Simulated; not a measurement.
# YbMn2Sb2, r2SCAN +U: a self-consistent calculation at fixed positions

Program: an electronic-structure code (development build), plane waves with its own PAW datasets. The cell is strained, with displaced atoms. It was generated, and needn't be a real material.

## Input

Lengths are in Å, energies in eV and positions fractional. Keys for the starting density, mixing and convergence are left out.

```yaml
crystal:
  lattice:
    - [4.471373, -0.001464, 0.048033]
    - [-2.236954, 3.974086, 0.016569]
    - [0.079018, 0.077095, 7.323381]
  atoms:
    - { symbol: Yb, position: [0.007491, 0.998322, 0.00418] }
    - { symbol: Mn, position: [0.332656, 0.652026, 0.617413] }
    - { symbol: Mn, position: [0.662846, 0.340418, 0.377274] }
    - { symbol: Sb, position: [0.330718, 0.661667, 0.266694] }
    - { symbol: Sb, position: [0.658739, 0.335747, 0.740054] }
kpoints:
  mp_grid: { grid: [5, 5, 3], shift: [0.5, 0.5, 0.0] }
magnetization:
  spin_polarized: true
scf:
  occupations: { method: fermi_dirac }
hamiltonian:
  pseudopotentials: { kind: paw }
  xc: r2scan
  hubbard:
    projectors: all-electron-ortho-atomic
    sites:
      - { species: Mn, l: d, u_eff: 6.82 }
      - { species: Yb, l: f, u_eff: 3.14 }
basis:
  ecutwfc: 500
```

## Result

- Free energy: -34612.2448 eV per cell, -6922.4490 eV per atom (its zero depends on the PAW datasets)
- Energy extrapolated to zero smearing: -34612.2433 eV per cell
- Valence electrons: 84
- k-points at the start of the run: 38
- Spin: collinear
- Total spin moment of the cell: about 0.0 μB

Electrons near each atom are the smooth valence density's integral over a sphere (radii in Å: Yb 1.40, Mn 1.40, Sb 1.40). The spheres may overlap, only waves up to 11 Å⁻¹ are summed, and the values aren't ionic charges. The spin moments are the program's own, from other spheres that don't overlap.

| Atom | Electrons | Spin moment, μB |
|---|---|---|
| Yb 1 | 22.04 | 0.00 |
| Mn 2 | 13.98 | -4.52 |
| Mn 3 | 13.96 | 4.58 |
| Sb 4 | 13.46 | -0.02 |
| Sb 5 | 13.42 | 0.03 |

Long-wave Fourier components of the smooth valence density, as its integral over the cell times exp(-iG·r), in electrons:

| h k l | d, Å | Re | Im |
|---|---|---|---|
| 0 0 1 | 7.321 | -0.30 | -0.86 |
| 0 1 0 | 3.973 | -5.64 | -0.20 |
| 1 -1 0 | 3.898 | -1.40 | -1.24 |
| 1 0 0 | 3.895 | -4.29 | -1.43 |
| 0 0 2 | 3.660 | -0.82 | -0.05 |
| 0 1 1 | 3.522 | 32.5 | -0.67 |
| 1 0 1 | 3.480 | 22.8 | -0.85 |
| 0 1 -1 | 3.462 | 23.2 | 0.33 |
| 1 -1 1 | 3.453 | 29.4 | -1.47 |
| 1 -1 -1 | 3.428 | 21.5 | -1.88 |
| 1 0 -1 | 3.398 | 30.5 | 0.60 |
| 0 1 2 | 2.720 | 36.9 | 0.01 |
| 1 0 2 | 2.707 | 8.89 | -2.47 |
| 1 -1 2 | 2.680 | 37.0 | -1.39 |

This state isn't known to be the ground state.
